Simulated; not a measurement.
# Ga8RuU2, r2SCAN: a self-consistent calculation at fixed positions

Program: an electronic-structure code (development build), plane waves with its own PAW datasets. The cell matches entry 1527454 of the Crystallography Open Database, at 1.024 times its volume per atom.

## Input

Lengths are in Å, energies in eV and positions fractional. Keys for the starting density, mixing and convergence are left out.

```yaml
crystal:
  lattice:
    - [4.327305, 0.0, 0.0]
    - [0.0, 4.327305, 0.0]
    - [0.0, 0.0, 11.147631]
  atoms:
    - { symbol: Ga, position: [0.0, 0.5, 0.882] }
    - { symbol: Ga, position: [0.5, 0.0, 0.882] }
    - { symbol: Ga, position: [0.0, 0.5, 0.118] }
    - { symbol: Ga, position: [0.5, 0.0, 0.118] }
    - { symbol: Ga, position: [0.0, 0.5, 0.5] }
    - { symbol: Ga, position: [0.5, 0.0, 0.5] }
    - { symbol: Ru, position: [0.0, 0.0, 0.0] }
    - { symbol: U, position: [0.0, 0.0, 0.6921] }
    - { symbol: U, position: [0.0, 0.0, 0.3079] }
    - { symbol: Ga, position: [0.5, 0.5, 0.704] }
    - { symbol: Ga, position: [0.5, 0.5, 0.296] }
kpoints:
  mp_grid: { grid: [4, 4, 2], shift: [0.5, 0.5, 0.5] }
magnetization:
  spin_polarized: false
scf:
  occupations: { method: fermi_dirac, width: 0.0166 }
  lower_state_search: standard
hamiltonian:
  pseudopotentials: { kind: paw }
  xc: r2scan
basis:
  ecutwfc: 500
```

## Result

- Free energy: -64413.9780 eV per cell, -5855.8162 eV per atom (its zero depends on the PAW datasets)
- Energy extrapolated to zero smearing: -64413.9665 eV per cell
- Valence electrons: 148
- k-points at the start of the run: 3
- Spin: not polarised

Electrons near each atom are the smooth valence density's integral over a sphere (radii in Å: Ga 1.40, Ru 1.40, U 1.40). The spheres may overlap, only waves up to 11 Å⁻¹ are summed, and the values aren't ionic charges.

| Atom | Electrons |
|---|---|
| Ga 1 | 12.15 |
| Ga 2 | 12.15 |
| Ga 3 | 12.15 |
| Ga 4 | 12.15 |
| Ga 5 | 12.01 |
| Ga 6 | 12.01 |
| Ru 7 | 15.49 |
| U 8 | 10.82 |
| U 9 | 10.82 |
| Ga 10 | 12.03 |
| Ga 11 | 12.03 |

Long-wave Fourier components of the smooth valence density, as the integral over the cell of the density times exp(-iG·r), in electrons:

| h k l | d, Å | Re | Im |
|---|---|---|---|
| 0 0 1 | 11.148 | 10.9 | 0.00 |
| 0 0 2 | 5.574 | 5.96 | 0.00 |
| 0 1 0 | 4.327 | 8.42 | 0.00 |
| 1 0 0 | 4.327 | 8.42 | 0.00 |
| 0 1 1 | 4.034 | 12.3 | 0.00 |
| 0 1 -1 | 4.034 | 12.3 | 0.00 |
| 1 0 1 | 4.034 | 12.3 | 0.00 |
| 1 0 -1 | 4.034 | 12.3 | 0.00 |
| 0 0 3 | 3.716 | -4.74 | 0.00 |
| 0 1 2 | 3.418 | 17.4 | 0.00 |
| 0 1 -2 | 3.418 | 17.4 | 0.00 |
| 1 0 2 | 3.418 | 17.4 | 0.00 |
| 1 0 -2 | 3.418 | 17.4 | 0.00 |
| 1 1 0 | 3.060 | -16.0 | 0.00 |

This state isn't known to be the ground state.
